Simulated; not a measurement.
# Si8Lu4Pt8, r2SCAN: a self-consistent calculation at fixed positions

Program: an electronic-structure code (development build), plane waves with its own PAW datasets. The cell is disordered. It was generated, and needn't be a real material.

## Input

Lengths are in Å, energies in eV and positions fractional. Keys for the starting density, mixing and convergence are left out.

```yaml
crystal:
  lattice:
    - [7.898885, 0.299364, -1.0458]
    - [-0.200154, 5.91208, -0.320342]
    - [-0.418643, 0.381751, 7.436455]
  atoms:
    - { symbol: Si, position: [0.912227, 0.042705, 0.440542] }
    - { symbol: Si, position: [0.723136, 0.133479, 0.686482] }
    - { symbol: Si, position: [0.902652, 0.484471, 0.61085] }
    - { symbol: Si, position: [0.377602, 0.480243, 0.208827] }
    - { symbol: Si, position: [0.751001, 0.439009, 0.873156] }
    - { symbol: Si, position: [0.724718, 0.751056, 0.69462] }
    - { symbol: Si, position: [0.561751, 0.681126, 0.417701] }
    - { symbol: Si, position: [0.834945, 0.692322, 0.349618] }
    - { symbol: Lu, position: [0.835056, 0.041397, 0.053872] }
    - { symbol: Lu, position: [0.067334, 0.623145, 0.97435] }
    - { symbol: Lu, position: [0.165393, 0.182989, 0.711434] }
    - { symbol: Lu, position: [0.428957, 0.111872, 0.432515] }
    - { symbol: Pt, position: [0.46894, 0.90436, 0.784889] }
    - { symbol: Pt, position: [0.185086, 0.176855, 0.100329] }
    - { symbol: Pt, position: [0.474835, 0.33878, 0.939229] }
    - { symbol: Pt, position: [0.3883, 0.527593, 0.62159] }
    - { symbol: Pt, position: [0.706086, 0.328082, 0.310616] }
    - { symbol: Pt, position: [0.573323, 0.729212, 0.099136] }
    - { symbol: Pt, position: [0.202957, 0.740035, 0.348653] }
    - { symbol: Pt, position: [0.030038, 0.378273, 0.3333] }
kpoints:
  mp_grid: { grid: [3, 3, 3], shift: [0.5, 0.5, 0.0] }
magnetization:
  spin_polarized: false
scf:
  occupations: { method: fermi_dirac }
  lower_state_search: "off"
hamiltonian:
  pseudopotentials: { kind: paw }
  xc: r2scan
basis:
  ecutwfc: 500
```

## Result

- Free energy: -164385.2902 eV per cell, -8219.2645 eV per atom (its zero depends on the PAW datasets)
- Energy extrapolated to zero smearing: -164385.1411 eV per cell
- Valence electrons: 276
- k-points at the start of the run: 14
- Spin: not polarised

Electrons near each atom are the smooth valence density's integral over a sphere (radii in Å: Si 1.40, Lu 1.40, Pt 1.40). The spheres may overlap, only waves up to 11 Å⁻¹ are summed, and the values aren't ionic charges.

| Atom | Electrons |
|---|---|
| Si 1 | 3.81 |
| Si 2 | 3.73 |
| Si 3 | 3.85 |
| Si 4 | 4.06 |
| Si 5 | 3.86 |
| Si 6 | 4.05 |
| Si 7 | 4.14 |
| Si 8 | 4.11 |
| Lu 9 | 23.02 |
| Lu 10 | 22.88 |
| Lu 11 | 23.00 |
| Lu 12 | 23.08 |
| Pt 13 | 17.23 |
| Pt 14 | 17.14 |
| Pt 15 | 17.18 |
| Pt 16 | 17.23 |
| Pt 17 | 17.37 |
| Pt 18 | 17.27 |
| Pt 19 | 17.15 |
| Pt 20 | 17.40 |

Long-wave Fourier components of the smooth valence density, as its integral over the cell times exp(-iG·r), in electrons:

| h k l | d, Å | Re | Im |
|---|---|---|---|
| 1 0 0 | 7.836 | -12.5 | -31.9 |
| 0 0 1 | 7.330 | 18.2 | -17.8 |
| 1 0 -1 | 5.926 | -1.68 | 36.8 |
| 0 1 0 | 5.924 | 0.24 | -30.7 |
| 1 0 1 | 4.920 | 39.4 | 3.24 |
| 1 1 0 | 4.751 | -15.9 | 0.20 |
| 1 -1 0 | 4.700 | -2.58 | 13.1 |
| 0 1 1 | 4.610 | 1.99 | 19.7 |
| 0 1 -1 | 4.605 | 5.47 | 8.11 |
| 1 1 -1 | 4.205 | 2.27 | 34.3 |
| 1 -1 -1 | 4.174 | 23.6 | -6.60 |
| 2 0 0 | 3.918 | 18.9 | -11.9 |
| 1 1 1 | 3.799 | 7.87 | 3.92 |
| 1 -1 1 | 3.770 | 13.4 | 40.8 |

This state isn't known to be the ground state.
